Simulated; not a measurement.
# Lu4Ba3O9, PBE: a self-consistent calculation at fixed positions

Program: an electronic-structure code (development build), plane waves with its own PAW datasets. The cell matches entry 2002320 of the Crystallography Open Database, at 1.003 times its volume per atom.

## Input

Lengths are in Å, energies in eV and positions fractional. Keys for the starting density, mixing and convergence are left out.

```yaml
crystal:
  lattice:
    - [3.017868, 5.227097, 0.0]
    - [-3.017868, 5.227097, 0.0]
    - [0.0, -3.484731, 8.258848]
  atoms:
    - { symbol: Lu, position: [0.4373, 0.4373, 0.3119] }
    - { symbol: Ba, position: [0.0, 0.0, 0.0] }
    - { symbol: Lu, position: [0.868, 0.868, 0.604] }
    - { symbol: Ba, position: [0.1747, 0.1747, 0.5241] }
    - { symbol: Lu, position: [0.7331, 0.7331, 0.1993] }
    - { symbol: Lu, position: [0.3178, 0.3178, 0.9534] }
    - { symbol: Ba, position: [0.5868, 0.5868, 0.7604] }
    - { symbol: O, position: [0.146, 0.032, 0.771] }
    - { symbol: O, position: [0.593, 0.146, 0.771] }
    - { symbol: O, position: [0.032, 0.593, 0.771] }
    - { symbol: O, position: [0.112, 0.592, 0.417] }
    - { symbol: O, position: [0.713, 0.112, 0.417] }
    - { symbol: O, position: [0.592, 0.713, 0.417] }
    - { symbol: O, position: [0.056, 0.476, 0.108] }
    - { symbol: O, position: [0.576, 0.056, 0.108] }
    - { symbol: O, position: [0.476, 0.576, 0.108] }
kpoints:
  mp_grid: { grid: [4, 4, 2], shift: [0.5, 0.5, 0.5] }
magnetization:
  spin_polarized: false
scf:
  occupations: { method: fermi_dirac }
  lower_state_search: "off"
hamiltonian:
  pseudopotentials: { kind: paw }
  xc: pbe
basis:
  ecutwfc: 420
```

## Result

- Free energy: -81911.7788 eV per cell, -5119.4862 eV per atom (its zero depends on the PAW datasets)
- Energy extrapolated to zero smearing: -81911.7788 eV per cell
- Valence electrons: 184
- k-points at the start of the run: 16
- Spin: not polarised

Electrons near each atom are the smooth valence density's integral over a sphere (radii in Å: Lu 1.40, Ba 1.40, O 0.95). The spheres may overlap, only waves up to 11 Å⁻¹ are summed, and the values aren't ionic charges.

| Atom | Electrons |
|---|---|
| Lu 1 | 23.31 |
| Ba 2 | 7.46 |
| Lu 3 | 23.15 |
| Ba 4 | 7.41 |
| Lu 5 | 23.50 |
| Lu 6 | 23.35 |
| Ba 7 | 7.39 |
| O 8 | 5.68 |
| O 9 | 5.68 |
| O 10 | 5.68 |
| O 11 | 5.69 |
| O 12 | 5.69 |
| O 13 | 5.69 |
| O 14 | 5.77 |
| O 15 | 5.77 |
| O 16 | 5.77 |

Long-wave Fourier components of the smooth valence density, as its integral over the cell times exp(-iG·r), in electrons:

| h k l | d, Å | Re | Im |
|---|---|---|---|
| 0 0 1 | 8.259 | 3.64 | -15.6 |
| 1 1 -1 | 5.114 | -15.2 | -9.11 |
| 0 1 0 | 5.114 | -15.2 | 9.11 |
| 1 0 0 | 5.114 | -15.2 | 9.11 |
| 0 1 -1 | 4.816 | -22.7 | -49.7 |
| 1 1 0 | 4.816 | -22.7 | 49.7 |
| 1 0 -1 | 4.816 | -22.7 | -49.7 |
| 0 0 2 | 4.129 | -7.11 | -4.59 |
| 1 1 -2 | 3.995 | -0.91 | -9.05 |
| 0 1 1 | 3.995 | -0.91 | 9.05 |
| 1 0 1 | 3.995 | -0.91 | 9.05 |
| 0 1 -2 | 3.596 | -18.3 | 1.90 |
| 1 0 -2 | 3.596 | -18.3 | 1.90 |
| 1 1 1 | 3.596 | -18.3 | -1.90 |

This state isn't known to be the ground state.
